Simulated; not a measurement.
# Ir4As4S4, PBE: a self-consistent calculation at fixed positions

Program: an electronic-structure code (development build), plane waves with its own PAW datasets. The cell is a known structure type with other elements put in, at an estimated volume. It was generated, and needn't be a real material.

## Input

Lengths are in Å, energies in eV and positions fractional. Keys for the starting density, mixing and convergence are left out.

```yaml
crystal:
  lattice:
    - [5.853212, 0.0, 0.0]
    - [0.0, 5.853212, 0.0]
    - [0.0, 0.0, 5.853212]
  atoms:
    - { symbol: Ir, position: [0.0001, 0.0001, 0.0001] }
    - { symbol: Ir, position: [0.4999, 0.9999, 0.5001] }
    - { symbol: Ir, position: [0.5001, 0.4999, 0.9999] }
    - { symbol: Ir, position: [0.9999, 0.5001, 0.4999] }
    - { symbol: As, position: [0.6208, 0.6208, 0.6208] }
    - { symbol: As, position: [0.8792, 0.3792, 0.1208] }
    - { symbol: As, position: [0.1208, 0.8792, 0.3792] }
    - { symbol: As, position: [0.3792, 0.1208, 0.8792] }
    - { symbol: S, position: [0.3789, 0.3789, 0.3789] }
    - { symbol: S, position: [0.1211, 0.6211, 0.8789] }
    - { symbol: S, position: [0.8789, 0.1211, 0.6211] }
    - { symbol: S, position: [0.6211, 0.8789, 0.1211] }
kpoints:
  mp_grid: { grid: [3, 3, 3], shift: [0.0, 0.0, 0.0] }
magnetization:
  spin_polarized: false
scf:
  occupations: { method: tetrahedron }
  lower_state_search: "off"
hamiltonian:
  pseudopotentials: { kind: paw }
  xc: pbe
basis:
  ecutwfc: 420
```

## Result

- Free energy: -70780.6644 eV per cell, -5898.3887 eV per atom (its zero depends on the PAW datasets)
- Valence electrons: 152
- k-points at the start of the run: 4
- Spin: not polarised

Electrons near each atom are the smooth valence density's integral over a sphere (radii in Å: Ir 1.40, As 1.40, S 1.32). The spheres may overlap, only waves up to 11 Å⁻¹ are summed, and the values aren't ionic charges.

| Atom | Electrons |
|---|---|
| Ir 1 | 16.23 |
| Ir 2 | 16.23 |
| Ir 3 | 16.23 |
| Ir 4 | 16.23 |
| As 5 | 14.34 |
| As 6 | 14.34 |
| As 7 | 14.34 |
| As 8 | 14.34 |
| S 9 | 5.49 |
| S 10 | 5.49 |
| S 11 | 5.49 |
| S 12 | 5.49 |

Long-wave Fourier components of the smooth valence density, as its integral over the cell times exp(-iG·r), in electrons:

| h k l | d, Å | Re | Im |
|---|---|---|---|
| 0 1 1 | 4.139 | 0.00 | -16.2 |
| 0 1 -1 | 4.139 | 0.00 | -16.2 |
| 1 0 1 | 4.139 | 0.00 | -16.2 |
| 1 0 -1 | 4.139 | 0.00 | 16.2 |
| 1 1 0 | 4.139 | 0.00 | -16.2 |
| 1 -1 0 | 4.139 | 0.00 | -16.2 |
| 1 1 1 | 3.379 | 23.2 | -9.94 |
| 1 1 -1 | 3.379 | 23.2 | 9.94 |
| 1 -1 1 | 3.379 | 23.2 | 9.94 |
| 1 -1 -1 | 3.379 | 23.2 | -9.94 |
| 0 0 2 | 2.927 | 41.5 | 0.00 |
| 0 2 0 | 2.927 | 41.5 | 0.00 |
| 2 0 0 | 2.927 | 41.5 | 0.00 |
| 0 1 2 | 2.618 | 0.00 | 20.4 |

This state isn't known to be the ground state.
